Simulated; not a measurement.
# TeO2Tb2, PBE +U: a self-consistent calculation at fixed positions

Program: an electronic-structure code (development build), plane waves with its own PAW datasets. The cell is a known structure type with other elements put in, at an estimated volume. It was generated, and needn't be a real material.

## Input

Lengths are in Å, energies in eV and positions fractional. Keys for the starting density, mixing and convergence are left out.

```yaml
crystal:
  lattice:
    - [0.0, 3.9599, 0.0]
    - [3.9599, 0.0, 0.0]
    - [1.97995, 1.97995, -6.273182]
  atoms:
    - { symbol: Te, position: [0.0, 0.0, 0.0] }
    - { symbol: O, position: [0.25, 0.75, 0.5] }
    - { symbol: O, position: [0.75, 0.25, 0.5] }
    - { symbol: Tb, position: [0.34045, 0.34045, 0.3191], spin: 6.0 }
    - { symbol: Tb, position: [0.65955, 0.65955, 0.6809], spin: 6.0 }
kpoints:
  mp_grid: { grid: [5, 5, 3], shift: [0.5, 0.5, 0.5] }
magnetization:
  spin_polarized: true
scf:
  occupations: { method: cold, width: 0.1442 }
hamiltonian:
  pseudopotentials: { kind: paw }
  xc: pbe
  hubbard:
    projectors: all-electron-ortho-atomic
    sites: [{ species: Tb, l: f, u_eff: 4.38 }]
    double_counting: amf
basis:
  ecutwfc: 420
```

## Result

- Free energy: -28018.1887 eV per cell, -5603.6377 eV per atom (its zero depends on the PAW datasets)
- Energy extrapolated to zero smearing: -28018.1887 eV per cell
- Valence electrons: 66
- k-points at the start of the run: 38 (the crystal's symmetry wasn't imposed)
- Spin: collinear, with every site's spin moment under 0.01 μB

Electrons near each atom are the smooth valence density's integral over a sphere (radii in Å: Te 1.40, O 0.95, Tb 1.40). The spheres may overlap, only waves up to 11 Å⁻¹ are summed, and the values aren't ionic charges.

| Atom | Electrons |
|---|---|
| Te 1 | 14.20 |
| O 2 | 5.73 |
| O 3 | 5.73 |
| Tb 4 | 16.78 |
| Tb 5 | 16.78 |

Long-wave Fourier components of the smooth valence density, as its integral over the cell times exp(-iG·r), in electrons:

| h k l | d, Å | Re | Im |
|---|---|---|---|
| 0 0 1 | 6.273 | -11.3 | 0.00 |
| 0 1 0 | 3.776 | -3.10 | 0.00 |
| 0 1 1 | 3.776 | -3.10 | 0.00 |
| 1 0 0 | 3.776 | -3.10 | 0.00 |
| 1 0 1 | 3.776 | -3.10 | 0.00 |
| 0 0 2 | 3.137 | 3.79 | 0.00 |
| 0 1 -1 | 2.875 | 31.1 | 0.00 |
| 1 0 -1 | 2.875 | 31.1 | 0.00 |
| 0 1 2 | 2.875 | 31.1 | 0.00 |
| 1 0 2 | 2.875 | 31.1 | 0.00 |
| 1 1 1 | 2.800 | 21.9 | 0.00 |
| 1 -1 0 | 2.800 | 21.9 | 0.00 |
| 1 1 0 | 2.557 | 7.62 | 0.00 |
| 1 1 2 | 2.557 | 7.62 | 0.00 |

This state isn't known to be the ground state. An open f shell has many self-consistent states, and a run often ends in a higher one.
